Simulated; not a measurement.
# Ce3Pd3Mg3, PBE: a self-consistent calculation at fixed positions

Program: an electronic-structure code (development build), plane waves with its own PAW datasets. The cell is strained, with displaced atoms. It was generated, and needn't be a real material.

## Input

Lengths are in Å, energies in eV and positions fractional. Keys for the starting density, mixing and convergence are left out.

```yaml
crystal:
  lattice:
    - [3.882489, 6.725038, 0.011666]
    - [-3.951485, 6.764873, 0.02244]
    - [-0.005762, 0.010531, 4.229393]
  atoms:
    - { symbol: Ce, position: [0.610231, 0.367852, 0.486504] }
    - { symbol: Ce, position: [0.404913, 0.990584, 0.466432] }
    - { symbol: Ce, position: [0.991589, 0.593702, 0.470025] }
    - { symbol: Pd, position: [0.945299, 0.031766, 0.522518] }
    - { symbol: Mg, position: [0.277614, 0.735851, 0.012088] }
    - { symbol: Mg, position: [0.763844, 0.991163, 0.059579] }
    - { symbol: Mg, position: [0.979754, 0.255904, 0.00508] }
    - { symbol: Pd, position: [0.337691, 0.34111, 0.06137] }
    - { symbol: Pd, position: [0.638048, 0.697926, 0.033398] }
kpoints:
  mp_grid: { grid: [3, 3, 4], shift: [0.5, 0.0, 0.5] }
magnetization:
  spin_polarized: false
scf:
  occupations: { method: fermi_dirac }
  lower_state_search: "off"
hamiltonian:
  pseudopotentials: { kind: paw }
  xc: pbe
basis:
  ecutwfc: 420
```

## Result

- Free energy: -46420.6842 eV per cell, -5157.8538 eV per atom (its zero depends on the PAW datasets)
- Energy extrapolated to zero smearing: -46420.2574 eV per cell
- Valence electrons: 120
- k-points at the start of the run: 18
- Spin: not polarised

Electrons near each atom are the smooth valence density's integral over a sphere (radii in Å: Ce 1.40, Pd 1.40, Mg 1.40). The spheres may overlap, only waves up to 11 Å⁻¹ are summed, and the values aren't ionic charges.

| Atom | Electrons |
|---|---|
| Ce 1 | 9.38 |
| Ce 2 | 9.30 |
| Ce 3 | 9.27 |
| Pd 4 | 17.35 |
| Mg 5 | 8.94 |
| Mg 6 | 9.10 |
| Mg 7 | 8.95 |
| Pd 8 | 17.25 |
| Pd 9 | 17.28 |

Long-wave Fourier components of the smooth valence density, as its integral over the cell times exp(-iG·r), in electrons:

| h k l | d, Å | Re | Im |
|---|---|---|---|
| 0 1 0 | 6.804 | 4.99 | -2.25 |
| 1 1 0 | 6.745 | 4.52 | 2.73 |
| 1 0 0 | 6.744 | -1.30 | 6.62 |
| 0 0 1 | 4.229 | 16.0 | -13.8 |
| 1 2 0 | 3.917 | 27.1 | -5.66 |
| 1 -1 0 | 3.917 | 20.2 | 16.6 |
| 2 1 0 | 3.883 | 22.1 | 5.50 |
| 0 1 1 | 3.600 | -14.9 | 8.43 |
| 1 1 1 | 3.591 | -8.44 | 2.86 |
| 0 1 -1 | 3.584 | -14.0 | 3.00 |
| 1 0 1 | 3.583 | -17.5 | 0.81 |
| 1 0 -1 | 3.583 | -15.9 | -11.4 |
| 1 1 -1 | 3.575 | -16.9 | -9.47 |
| 0 2 0 | 3.402 | -3.95 | 0.01 |

This state isn't known to be the ground state.
